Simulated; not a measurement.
# CsP3Hf4, PBE: a self-consistent calculation at fixed positions

Program: an electronic-structure code (development build), plane waves with its own PAW datasets. The cell is a known structure type with other elements put in, at an estimated volume. It was generated, and needn't be a real material.

## Input

Lengths are in Å, energies in eV and positions fractional. Keys for the starting density, mixing and convergence are left out.

```yaml
crystal:
  lattice:
    - [4.287915, 0.0, 0.0]
    - [0.0, 4.287915, 0.0]
    - [0.0, 0.0, 10.845058]
  atoms:
    - { symbol: Cs, position: [0.0, 0.0, 0.5] }
    - { symbol: P, position: [0.5, 0.5, 0.27771] }
    - { symbol: P, position: [0.5, 0.5, 0.72229] }
    - { symbol: P, position: [0.0, 0.0, 0.0] }
    - { symbol: Hf, position: [0.0, 0.5, 0.15339] }
    - { symbol: Hf, position: [0.5, 0.0, 0.15339] }
    - { symbol: Hf, position: [0.0, 0.5, 0.84661] }
    - { symbol: Hf, position: [0.5, 0.0, 0.84661] }
kpoints:
  mp_grid: { grid: [4, 4, 2], shift: [0.5, 0.5, 0.0] }
magnetization:
  spin_polarized: false
scf:
  occupations: { method: fermi_dirac }
  lower_state_search: "off"
hamiltonian:
  pseudopotentials: { kind: paw }
  xc: pbe
basis:
  ecutwfc: 420
```

## Result

- Free energy: -70828.0640 eV per cell, -8853.5080 eV per atom (its zero depends on the PAW datasets)
- Energy extrapolated to zero smearing: -70827.9431 eV per cell
- Valence electrons: 128
- k-points at the start of the run: 6
- Spin: not polarised

Electrons near each atom are the smooth valence density's integral over a sphere (radii in Å: Cs 1.40, P 1.39, Hf 1.40). The spheres may overlap, only waves up to 11 Å⁻¹ are summed, and the values aren't ionic charges.

| Atom | Electrons |
|---|---|
| Cs 1 | 6.69 |
| P 2 | 4.83 |
| P 3 | 4.83 |
| P 4 | 4.87 |
| Hf 5 | 24.17 |
| Hf 6 | 24.17 |
| Hf 7 | 24.17 |
| Hf 8 | 24.17 |

Long-wave Fourier components of the smooth valence density, as its integral over the cell times exp(-iG·r), in electrons:

| h k l | d, Å | Re | Im |
|---|---|---|---|
| 0 0 1 | 10.845 | 52.1 | 0.00 |
| 0 0 2 | 5.423 | -28.9 | 0.00 |
| 0 1 0 | 4.288 | 1.90 | 0.00 |
| 1 0 0 | 4.288 | 1.90 | 0.00 |
| 0 1 1 | 3.988 | -0.82 | 0.00 |
| 0 1 -1 | 3.988 | -0.82 | 0.00 |
| 1 0 1 | 3.988 | -0.82 | 0.00 |
| 1 0 -1 | 3.988 | -0.82 | 0.00 |
| 0 0 3 | 3.615 | -74.3 | 0.00 |
| 0 1 2 | 3.363 | 10.2 | 0.00 |
| 0 1 -2 | 3.363 | 10.2 | 0.00 |
| 1 0 2 | 3.363 | 10.2 | 0.00 |
| 1 0 -2 | 3.363 | 10.2 | 0.00 |
| 1 1 0 | 3.032 | -61.2 | 0.00 |

This state isn't known to be the ground state.
